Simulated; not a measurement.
# Ca2Ge2Al2, PBE: a self-consistent calculation at fixed positions

Program: an electronic-structure code (development build), plane waves with its own PAW datasets. The cell is a known structure type with other elements put in, then strained and with its atoms displaced. It was generated, and needn't be a real material.

## Input

Lengths are in Å, energies in eV and positions fractional. Keys for the starting density, mixing and convergence are left out.

```yaml
crystal:
  lattice:
    - [4.16947, -0.005022, -0.007812]
    - [-0.005022, 4.213471, 0.012069]
    - [-0.013933, 0.021527, 7.478057]
  atoms:
    - { symbol: Ca, position: [0.327132, 0.289892, 0.611077] }
    - { symbol: Ca, position: [0.734581, 0.794337, 0.385071] }
    - { symbol: Ge, position: [0.170561, 0.22314, 0.172665] }
    - { symbol: Ge, position: [0.75143, 0.711148, 0.785114] }
    - { symbol: Al, position: [0.695985, 0.276241, 0.006064] }
    - { symbol: Al, position: [0.267737, 0.73293, 0.002769] }
kpoints:
  mp_grid: { grid: [4, 4, 3], shift: [0.5, 0.5, 0.5] }
magnetization:
  spin_polarized: false
scf:
  occupations: { method: fermi_dirac }
  lower_state_search: "off"
hamiltonian:
  pseudopotentials: { kind: paw }
  xc: pbe
basis:
  ecutwfc: 420
```

## Result

- Free energy: -13299.4515 eV per cell, -2216.5752 eV per atom (its zero depends on the PAW datasets)
- Energy extrapolated to zero smearing: -13299.3827 eV per cell
- Valence electrons: 54
- k-points at the start of the run: 24
- Spin: not polarised

Electrons near each atom are the smooth valence density's integral over a sphere (radii in Å: Ca 1.40, Ge 1.40, Al 1.40). The spheres may overlap, only waves up to 11 Å⁻¹ are summed, and the values aren't ionic charges.

| Atom | Electrons |
|---|---|
| Ca 1 | 8.50 |
| Ca 2 | 8.49 |
| Ge 3 | 13.24 |
| Ge 4 | 13.08 |
| Al 5 | 2.28 |
| Al 6 | 2.23 |

Long-wave Fourier components of the smooth valence density, as its integral over the cell times exp(-iG·r), in electrons:

| h k l | d, Å | Re | Im |
|---|---|---|---|
| 0 0 1 | 7.478 | 0.19 | 0.93 |
| 0 1 0 | 4.213 | -1.03 | -0.21 |
| 1 0 0 | 4.169 | 1.02 | 2.13 |
| 0 0 2 | 3.739 | -12.0 | -4.44 |
| 0 1 1 | 3.680 | -11.6 | -8.95 |
| 0 1 -1 | 3.662 | 11.4 | 3.85 |
| 1 0 -1 | 3.647 | 15.7 | 3.46 |
| 1 0 1 | 3.636 | -6.19 | -8.57 |
| 1 -1 0 | 2.967 | 28.1 | 1.33 |
| 1 1 0 | 2.960 | -25.5 | -3.50 |
| 0 1 2 | 2.805 | -20.5 | -2.73 |
| 1 0 -2 | 2.789 | 17.2 | -2.27 |
| 0 1 -2 | 2.789 | 22.4 | -3.71 |
| 1 0 2 | 2.779 | -23.5 | -5.63 |

This state isn't known to be the ground state.
